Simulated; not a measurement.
# Ge4La4, a composed functional: a self-consistent calculation at fixed positions

Program: an electronic-structure code (development build), plane waves with its own PAW datasets. The cell matches entry 7222537 of the Crystallography Open Database, at 1.041 times its volume per atom.

## Input

Lengths are in Å, energies in eV and positions fractional. Keys for the starting density, mixing and convergence are left out.

```yaml
crystal:
  lattice:
    - [4.620868, 0.0, 0.0]
    - [2.310434, -6.976405, 0.0]
    - [0.0, 0.0, -6.836533]
  atoms:
    - { symbol: Ge, position: [0.40206, 0.19588, 0.44428] }
    - { symbol: Ge, position: [0.59794, 0.80412, 0.94428] }
    - { symbol: Ge, position: [0.59794, 0.80412, 0.55572] }
    - { symbol: Ge, position: [0.40206, 0.19588, 0.05572] }
    - { symbol: La, position: [0.04827, 0.90346, 0.25] }
    - { symbol: La, position: [0.95173, 0.09654, 0.75] }
    - { symbol: La, position: [0.22565, 0.5487, 0.75] }
    - { symbol: La, position: [0.77435, 0.4513, 0.25] }
kpoints:
  mp_grid: { grid: [3, 2, 2], shift: [0, 0, 0] }
magnetization:
  spin_polarized: false
scf:
  occupations: { method: fermi_dirac, width: 0.0101 }
hamiltonian:
  pseudopotentials: { kind: paw }
  xc:
    exchange: hjs_pbesol
    correlation: pbesol
    exx: { coeff: 0.251, omega: 0.182 }
basis:
  ecutwfc: 420
```

## Result

The hybrid ran on the mesh above. Its free energy and density were then corrected to a 4×3×3 mesh, by adding the change that a PBEsol run showed between the two meshes.

- Free energy: -41830.6079 eV per cell, -5228.8260 eV per atom (its zero depends on the PAW datasets)
- Valence electrons: 100
- k-points at the start of the run: 8
- Spin: not polarised

Electrons near each atom are the smooth valence density's integral over a sphere (radii in Å: Ge 1.40, La 1.40). The spheres may overlap, only waves up to 11 Å⁻¹ are summed, and the values aren't ionic charges.

| Atom | Electrons |
|---|---|
| Ge 1 | 12.93 |
| Ge 2 | 12.93 |
| Ge 3 | 12.93 |
| Ge 4 | 12.93 |
| La 5 | 8.17 |
| La 6 | 8.17 |
| La 7 | 8.18 |
| La 8 | 8.18 |

Long-wave Fourier components of the smooth valence density, as its integral over the cell times exp(-iG·r), in electrons:

| h k l | d, Å | Re | Im |
|---|---|---|---|
| 0 1 0 | 6.976 | 14.9 | 0.00 |
| 0 1 1 | 4.883 | -11.7 | 0.00 |
| 0 1 -1 | 4.883 | 11.7 | 0.00 |
| 1 0 0 | 4.387 | -23.3 | 0.00 |
| 1 1 0 | 4.387 | -23.3 | 0.00 |
| 1 0 1 | 3.692 | -1.07 | 0.00 |
| 1 0 -1 | 3.692 | 1.07 | 0.00 |
| 1 1 1 | 3.692 | 1.07 | 0.00 |
| 1 1 -1 | 3.692 | -1.07 | 0.00 |
| 0 2 0 | 3.488 | -21.3 | 0.00 |
| 0 0 2 | 3.418 | 12.8 | 0.00 |
| 1 2 0 | 3.278 | 12.7 | 0.00 |
| 1 -1 0 | 3.278 | 12.7 | 0.00 |
| 0 2 1 | 3.107 | 4.25 | 0.00 |

This state isn't known to be the ground state.
